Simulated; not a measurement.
# NaO2Rh, PBE +U with spin-orbit coupling: a self-consistent calculation at fixed positions

Program: an electronic-structure code (development build), plane waves with its own PAW datasets. The cell is strained, with displaced atoms. It was generated, and needn't be a real material.

## Input

Lengths are in Å, energies in eV and positions fractional. Keys for the starting density, mixing and convergence are left out.

```yaml
crystal:
  lattice:
    - [3.110852, 0.026394, -0.06013]
    - [-1.532568, 2.663268, 0.036709]
    - [-0.115727, -1.771485, 5.204625]
  atoms:
    - { symbol: Na, position: [0.976532, 0.936353, 0.979231] }
    - { symbol: O, position: [0.208377, 0.520027, 0.708733] }
    - { symbol: O, position: [0.774804, 0.53334, 0.284519] }
    - { symbol: Rh, position: [0.553374, 0.024644, 0.553108], spin: 1, spin_axis: [-0.02104, -0.32214, 0.94646] }
kpoints:
  mp_grid: { grid: [7, 7, 4], shift: [0.0, 0.5, 0.0] }
magnetization:
  noncollinear: true
  spin_orbit: true
scf:
  occupations: { method: fermi_dirac, width: 0.0329 }
hamiltonian:
  pseudopotentials: { kind: paw_fr }
  xc: pbe
  hubbard:
    projectors: all-electron-ortho-atomic
    sites: [{ species: Rh, l: d, u: 1.46, j: 0.8 }]
basis:
  ecutwfc: 420
```

## Result

- Free energy: -9023.0856 eV per cell, -2255.7714 eV per atom (its zero depends on the PAW datasets)
- Energy extrapolated to zero smearing: -9023.0856 eV per cell
- Valence electrons: 38
- k-points at the start of the run: 196
- Spin: spinor wavefunctions, with every site's spin moment under 0.01 μB

Electrons near each atom are the smooth valence density's integral over a sphere (radii in Å: Na 1.40, O 0.95, Rh 1.40). The spheres may overlap, only waves up to 11 Å⁻¹ are summed, and the values aren't ionic charges.

| Atom | Electrons |
|---|---|
| Na 1 | 8.67 |
| O 2 | 5.86 |
| O 3 | 5.54 |
| Rh 4 | 16.83 |

Eigenvalues of the Hubbard occupation matrices (spin and orbital together):

- Rh 4 4d: 0.44 0.44 0.48 0.48 0.94 0.94 0.97 0.97 0.98 0.98

Long-wave Fourier components of the smooth valence density, as the integral over the cell of the density times exp(-iG·r), in electrons:

| h k l | d, Å | Re | Im |
|---|---|---|---|
| 0 0 1 | 5.206 | -8.20 | 5.56 |
| 1 0 0 | 2.655 | -1.12 | 4.15 |
| 1 -1 0 | 2.646 | -4.50 | -0.20 |
| 0 1 -1 | 2.635 | -1.73 | -0.27 |
| 0 0 2 | 2.603 | 6.09 | -4.44 |
| 1 0 -1 | 2.584 | 7.62 | -0.15 |
| 0 1 0 | 2.536 | 7.02 | 2.30 |
| 1 -1 1 | 2.498 | 6.88 | -6.85 |
| 1 -1 -1 | 2.241 | 19.8 | 0.44 |
| 0 1 -2 | 2.202 | 18.4 | 3.29 |
| 1 0 1 | 2.194 | 17.5 | -2.75 |
| 1 0 -2 | 2.078 | 0.27 | -2.92 |
| 0 1 1 | 2.038 | 0.13 | 5.73 |
| 1 -1 2 | 1.994 | 4.37 | 5.90 |

This state isn't known to be the ground state.
